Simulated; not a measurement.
# Sm3Pd3Tl3, r2SCAN: a self-consistent calculation at fixed positions

Program: an electronic-structure code (development build), plane waves with its own PAW datasets. The cell is strained, with displaced atoms. It was generated, and needn't be a real material.

## Input

Lengths are in Å, energies in eV and positions fractional. Keys for the starting density, mixing and convergence are left out.

```yaml
crystal:
  lattice:
    - [7.833506, 0.019752, 0.08632]
    - [-3.899647, 6.612478, -0.111003]
    - [0.042589, -0.038651, 3.710052]
  atoms:
    - { symbol: Sm, position: [0.566518, 0.986141, 0.490131] }
    - { symbol: Sm, position: [0.407404, 0.421301, 0.540954] }
    - { symbol: Sm, position: [0.011689, 0.583841, 0.487005] }
    - { symbol: Pd, position: [0.000106, 0.011575, 0.434759] }
    - { symbol: Tl, position: [0.257904, 0.990664, 0.978032] }
    - { symbol: Tl, position: [0.795642, 0.79238, 0.981429] }
    - { symbol: Tl, position: [0.002628, 0.25387, 0.953165] }
    - { symbol: Pd, position: [0.325451, 0.64597, 0.961575] }
    - { symbol: Pd, position: [0.660292, 0.310767, 0.016218] }
kpoints:
  mp_grid: { grid: [3, 3, 5], shift: [0.0, 0.0, 0.5] }
magnetization:
  spin_polarized: false
scf:
  occupations: { method: fermi_dirac, width: 0.0797 }
  lower_state_search: standard
hamiltonian:
  pseudopotentials: { kind: paw }
  xc: r2scan
basis:
  ecutwfc: 500
```

## Result

- Free energy: -80096.3407 eV per cell, -8899.5934 eV per atom (its zero depends on the PAW datasets)
- Energy extrapolated to zero smearing: -80096.1624 eV per cell
- Valence electrons: 141
- k-points at the start of the run: 23
- Spin: not polarised

Electrons near each atom are the smooth valence density's integral over a sphere (radii in Å: Sm 1.40, Pd 1.40, Tl 1.40). The spheres may overlap, only waves up to 11 Å⁻¹ are summed, and the values aren't ionic charges.

| Atom | Electrons |
|---|---|
| Sm 1 | 13.80 |
| Sm 2 | 13.79 |
| Sm 3 | 13.77 |
| Pd 4 | 17.78 |
| Tl 5 | 11.56 |
| Tl 6 | 11.65 |
| Tl 7 | 11.61 |
| Pd 8 | 17.54 |
| Pd 9 | 17.38 |

Long-wave Fourier components of the smooth valence density, as its integral over the cell times exp(-iG·r), in electrons:

| h k l | d, Å | Re | Im |
|---|---|---|---|
| 1 0 0 | 6.757 | 3.68 | -4.37 |
| 1 -1 0 | 6.725 | -1.07 | 4.37 |
| 0 1 0 | 6.621 | 3.89 | -1.55 |
| 2 -1 0 | 3.916 | 23.6 | -0.96 |
| 1 1 0 | 3.854 | 19.3 | 9.96 |
| 1 -2 0 | 3.837 | 19.7 | -2.57 |
| 0 0 1 | 3.709 | 8.31 | 2.25 |
| 2 0 0 | 3.379 | 13.1 | 3.87 |
| 2 -2 0 | 3.363 | 13.4 | 6.42 |
| 0 2 0 | 3.311 | 12.6 | 1.22 |
| 1 -1 1 | 3.289 | -14.5 | -2.76 |
| 0 1 -1 | 3.265 | -6.38 | 5.30 |
| 1 0 1 | 3.264 | -2.40 | -4.30 |
| 1 0 -1 | 3.239 | -13.3 | 6.70 |

This state isn't known to be the ground state.
